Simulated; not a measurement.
# Au2Cs2Ag6, PBE: a self-consistent calculation at fixed positions

Program: an electronic-structure code (development build), plane waves with its own PAW datasets. The cell is a known structure type with other elements put in, at an estimated volume. It was generated, and needn't be a real material.

## Input

Lengths are in Å, energies in eV and positions fractional. Keys for the starting density, mixing and convergence are left out.

```yaml
crystal:
  lattice:
    - [2.933211, 3.450243, 5.134398]
    - [2.933211, -3.450243, 5.134398]
    - [7.59036, 0.0, 0.0]
  atoms:
    - { symbol: Au, position: [0.0, 0.0, 0.0] }
    - { symbol: Au, position: [0.5, 0.5, 0.5] }
    - { symbol: Cs, position: [0.7328, 0.7328, 0.7643] }
    - { symbol: Cs, position: [0.2672, 0.2672, 0.2357] }
    - { symbol: Ag, position: [0.27012, 0.80132, 0.18228] }
    - { symbol: Ag, position: [0.19868, 0.72988, 0.81772] }
    - { symbol: Ag, position: [0.72988, 0.19868, 0.81772] }
    - { symbol: Ag, position: [0.80132, 0.27012, 0.18228] }
    - { symbol: Ag, position: [0.71716, 0.71716, 0.35074] }
    - { symbol: Ag, position: [0.28284, 0.28284, 0.64926] }
kpoints:
  mp_grid: { grid: [3, 3, 3], shift: [0.5, 0.5, 0.5] }
magnetization:
  spin_polarized: false
scf:
  occupations: { method: fermi_dirac }
  lower_state_search: "off"
hamiltonian:
  pseudopotentials: { kind: paw }
  xc: pbe
basis:
  ecutwfc: 420
```

## Result

- Free energy: -83175.5317 eV per cell, -8317.5532 eV per atom (its zero depends on the PAW datasets)
- Energy extrapolated to zero smearing: -83175.4829 eV per cell
- Valence electrons: 170
- k-points at the start of the run: 10
- Spin: not polarised

Electrons near each atom are the smooth valence density's integral over a sphere (radii in Å: Au 1.40, Cs 1.40, Ag 1.40). The spheres may overlap, only waves up to 11 Å⁻¹ are summed, and the values aren't ionic charges.

| Atom | Electrons |
|---|---|
| Au 1 | 18.54 |
| Au 2 | 18.28 |
| Cs 3 | 6.71 |
| Cs 4 | 6.71 |
| Ag 5 | 18.21 |
| Ag 6 | 18.21 |
| Ag 7 | 18.21 |
| Ag 8 | 18.21 |
| Ag 9 | 18.27 |
| Ag 10 | 18.27 |

Long-wave Fourier components of the smooth valence density, as its integral over the cell times exp(-iG·r), in electrons:

| h k l | d, Å | Re | Im |
|---|---|---|---|
| 0 0 1 | 6.591 | 9.36 | 0.00 |
| 0 1 0 | 5.728 | -1.86 | 0.00 |
| 1 0 0 | 5.728 | -1.86 | 0.00 |
| 1 1 1 | 5.622 | 7.35 | 0.00 |
| 1 1 0 | 5.134 | 49.3 | 0.00 |
| 0 1 1 | 5.074 | 51.0 | 0.00 |
| 1 0 1 | 5.074 | 51.0 | 0.00 |
| 0 1 -1 | 3.830 | 20.5 | 0.00 |
| 1 0 -1 | 3.830 | 20.5 | 0.00 |
| 1 1 2 | 3.743 | 1.92 | 0.00 |
| 1 -1 0 | 3.450 | 7.14 | 0.00 |
| 1 2 1 | 3.422 | 4.39 | 0.00 |
| 2 1 1 | 3.422 | 4.39 | 0.00 |
| 1 1 -1 | 3.328 | 62.9 | 0.00 |

This state isn't known to be the ground state.
